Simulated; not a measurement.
# N2NbZrCr2, PBE: a self-consistent calculation at fixed positions

Program: an electronic-structure code (development build), plane waves with its own PAW datasets. The cell is a crystal's, with a point defect. It was generated, and needn't be a real material.

## Input

Lengths are in Å, energies in eV and positions fractional. Keys for the starting density, mixing and convergence are left out.

```yaml
crystal:
  lattice:
    - [2.973499, -0.056595, 0.082524]
    - [-0.056595, 3.084286, -0.022721]
    - [0.200835, -0.055295, 7.132351]
  atoms:
    - { symbol: "N", position: [0.040534, 0.512245, 0.357069] }
    - { symbol: "N", position: [0.529323, 0.002967, 0.632564] }
    - { symbol: Nb, position: [0.035036, 0.524426, 0.671468] }
    - { symbol: Zr, position: [0.561371, 0.051771, 0.310955] }
    - { symbol: Cr, position: [0.973351, 0.519838, 0.080295] }
    - { symbol: Cr, position: [0.506129, 0.967068, 0.926288] }
kpoints:
  mp_grid: { grid: [6, 6, 3], shift: [0.5, 0.5, 0.0] }
magnetization:
  spin_polarized: false
scf:
  occupations: { method: fermi_dirac }
  lower_state_search: "off"
hamiltonian:
  pseudopotentials: { kind: paw }
  xc: pbe
basis:
  ecutwfc: 420
```

## Result

- Free energy: -16263.5896 eV per cell, -2710.5983 eV per atom (its zero depends on the PAW datasets)
- Energy extrapolated to zero smearing: -16263.5445 eV per cell
- Valence electrons: 63
- k-points at the start of the run: 54
- Spin: not polarised

Electrons near each atom are the smooth valence density's integral over a sphere (radii in Å: N 1.02, Nb 1.40, Zr 1.40, Cr 1.40). The spheres may overlap, only waves up to 11 Å⁻¹ are summed, and the values aren't ionic charges.

| Atom | Electrons |
|---|---|
| N 1 | 5.20 |
| N 2 | 5.10 |
| Nb 3 | 11.78 |
| Zr 4 | 10.89 |
| Cr 5 | 14.29 |
| Cr 6 | 14.06 |

Long-wave Fourier components of the smooth valence density, as its integral over the cell times exp(-iG·r), in electrons:

| h k l | d, Å | Re | Im |
|---|---|---|---|
| 0 0 1 | 7.123 | 7.61 | -0.32 |
| 0 0 2 | 3.562 | 1.09 | -2.27 |
| 0 1 0 | 3.082 | -1.21 | 2.49 |
| 1 0 0 | 2.969 | 0.91 | 2.48 |
| 0 1 -1 | 2.843 | 3.50 | 0.02 |
| 0 1 1 | 2.815 | -1.69 | 5.54 |
| 1 0 1 | 2.796 | 1.57 | -1.29 |
| 1 0 -1 | 2.688 | -3.52 | 4.56 |
| 0 0 3 | 2.374 | 15.4 | 1.59 |
| 0 1 -2 | 2.347 | -0.29 | -12.0 |
| 1 0 2 | 2.345 | -0.69 | -13.7 |
| 0 1 2 | 2.315 | 1.43 | 15.8 |
| 1 0 -2 | 2.221 | -0.75 | 13.7 |
| 1 -1 0 | 2.179 | -26.7 | 1.02 |

This state isn't known to be the ground state.
